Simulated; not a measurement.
# TmBr6YCs2, PBE: a self-consistent calculation at fixed positions

Program: an electronic-structure code (development build), plane waves with its own PAW datasets. The cell is a known structure type with other elements put in, at an estimated volume. It was generated, and needn't be a real material.

## Input

Lengths are in Å, energies in eV and positions fractional. Keys for the starting density, mixing and convergence are left out.

```yaml
crystal:
  lattice:
    - [0.0, 5.7385186, 5.7385186]
    - [5.7385186, 0.0, 5.7385186]
    - [5.7385186, 5.7385186, 0.0]
  atoms:
    - { symbol: Tm, position: [0.5, 0.5, 0.5] }
    - { symbol: Br, position: [0.7554, 0.2446, 0.2446] }
    - { symbol: Br, position: [0.2446, 0.7554, 0.2446] }
    - { symbol: Br, position: [0.2446, 0.7554, 0.7554] }
    - { symbol: Br, position: [0.7554, 0.2446, 0.7554] }
    - { symbol: Br, position: [0.2446, 0.2446, 0.7554] }
    - { symbol: Br, position: [0.7554, 0.7554, 0.2446] }
    - { symbol: "Y", position: [0.0, 0.0, 0.0] }
    - { symbol: Cs, position: [0.25, 0.25, 0.25] }
    - { symbol: Cs, position: [0.75, 0.75, 0.75] }
kpoints:
  mp_grid: { grid: [3, 3, 3], shift: [0.0, 0.0, 0.0] }
magnetization:
  spin_polarized: true
scf:
  occupations: { method: fermi_dirac }
hamiltonian:
  pseudopotentials: { kind: paw }
  xc: pbe
basis:
  ecutwfc: 420
```

## Result

- Free energy: -44818.5965 eV per cell, -4481.8596 eV per atom (its zero depends on the PAW datasets)
- Energy extrapolated to zero smearing: -44818.4313 eV per cell
- Valence electrons: 94
- k-points at the start of the run: 14 (the crystal's symmetry wasn't imposed)
- Spin: collinear
- Total spin moment of the cell: about 0.6 μB

Electrons near each atom are the smooth valence density's integral over a sphere (radii in Å: Tm 1.40, Br 1.40, Y 1.40, Cs 1.40). The spheres may overlap, only waves up to 11 Å⁻¹ are summed, and the values aren't ionic charges. The spin moments are the program's own, from other spheres that don't overlap.

| Atom | Electrons | Spin moment, μB |
|---|---|---|
| Tm 1 | 20.89 | 0.94 |
| Br 2 | 6.11 | 0.00 |
| Br 3 | 6.11 | 0.00 |
| Br 4 | 6.11 | 0.00 |
| Br 5 | 6.11 | 0.00 |
| Br 6 | 6.11 | 0.00 |
| Br 7 | 6.11 | 0.00 |
| Y 8 | 8.89 | -0.12 |
| Cs 9 | 6.69 | 0.00 |
| Cs 10 | 6.69 | 0.00 |

Long-wave Fourier components of the smooth valence density, as its integral over the cell times exp(-iG·r), in electrons:

| h k l | d, Å | Re | Im |
|---|---|---|---|
| 0 1 0 | 6.626 | -10.5 | 0.00 |
| 1 0 0 | 6.626 | -10.5 | 0.00 |
| 1 1 1 | 6.626 | -10.5 | 0.00 |
| 0 0 1 | 6.626 | -10.5 | 0.00 |
| 0 1 1 | 5.739 | 27.2 | 0.00 |
| 1 0 1 | 5.739 | 27.2 | 0.00 |
| 1 1 0 | 5.739 | 27.2 | 0.00 |
| 1 2 1 | 4.058 | 25.8 | 0.00 |
| 2 1 1 | 4.058 | 25.8 | 0.00 |
| 0 1 -1 | 4.058 | 25.8 | 0.00 |
| 1 0 -1 | 4.058 | 25.8 | 0.00 |
| 1 1 2 | 4.058 | 25.8 | 0.00 |
| 1 -1 0 | 4.058 | 25.8 | 0.00 |
| 0 2 1 | 3.461 | -11.3 | 0.00 |

This state isn't known to be the ground state. An open f shell has many self-consistent states, and a run often ends in a higher one.
